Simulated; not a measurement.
# Ge2Ni2Ru2, BLYP: a self-consistent calculation at fixed positions

Program: an electronic-structure code (development build), plane waves with its own PAW datasets. The cell is a known structure type with other elements put in, then strained and with its atoms displaced. It was generated, and needn't be a real material.

## Input

Lengths are in Å, energies in eV and positions fractional. Keys for the starting density, mixing and convergence are left out.

```yaml
crystal:
  lattice:
    - [1.920066, 3.39682, 0.006174]
    - [-1.981499, 3.432289, -0.066617]
    - [0.092014, -0.044113, 5.092343]
  atoms:
    - { symbol: Ge, position: [0.317187, 0.332194, 0.265291] }
    - { symbol: Ge, position: [0.659259, 0.69083, 0.736676] }
    - { symbol: Ni, position: [0.299927, 0.326099, 0.731101] }
    - { symbol: Ni, position: [0.629966, 0.699752, 0.280463] }
    - { symbol: Ru, position: [0.933067, 0.994487, 0.991827] }
    - { symbol: Ru, position: [0.001356, 0.97759, 0.490359] }
kpoints:
  mp_grid: { grid: [5, 5, 4], shift: [0.0, 0.0, 0.0] }
magnetization:
  spin_polarized: false
scf:
  occupations: { method: fermi_dirac }
  lower_state_search: "off"
hamiltonian:
  pseudopotentials: { kind: paw }
  xc: blyp
basis:
  ecutwfc: 420
```

## Result

- Free energy: -32088.7515 eV per cell, -5348.1253 eV per atom (its zero depends on the PAW datasets)
- Energy extrapolated to zero smearing: -32088.6763 eV per cell
- Valence electrons: 96
- k-points at the start of the run: 51
- Spin: not polarised

Electrons near each atom are the smooth valence density's integral over a sphere (radii in Å: Ge 1.40, Ni 1.38, Ru 1.40). The spheres may overlap, only waves up to 11 Å⁻¹ are summed, and the values aren't ionic charges.

| Atom | Electrons |
|---|---|
| Ge 1 | 13.86 |
| Ge 2 | 13.97 |
| Ni 3 | 18.58 |
| Ni 4 | 18.61 |
| Ru 5 | 15.64 |
| Ru 6 | 15.93 |

Long-wave Fourier components of the smooth valence density, as its integral over the cell times exp(-iG·r), in electrons:

| h k l | d, Å | Re | Im |
|---|---|---|---|
| 0 0 1 | 5.089 | -7.16 | 0.08 |
| 1 1 0 | 3.414 | -8.97 | 3.80 |
| 0 1 0 | 3.412 | 1.47 | 3.47 |
| 1 0 0 | 3.361 | -3.64 | 0.36 |
| 0 1 -1 | 2.889 | -5.05 | -1.07 |
| 1 1 -1 | 2.858 | 8.35 | 7.06 |
| 1 0 1 | 2.834 | 7.67 | 7.24 |
| 1 1 1 | 2.813 | -3.42 | 0.74 |
| 0 1 1 | 2.782 | 9.62 | -2.80 |
| 1 0 -1 | 2.775 | -3.26 | 0.12 |
| 0 0 2 | 2.545 | -24.7 | 3.81 |
| 0 1 -2 | 2.080 | 30.4 | -0.64 |
| 1 1 -2 | 2.057 | 29.5 | 3.81 |
| 1 0 2 | 2.051 | 25.3 | 5.00 |

This state isn't known to be the ground state.
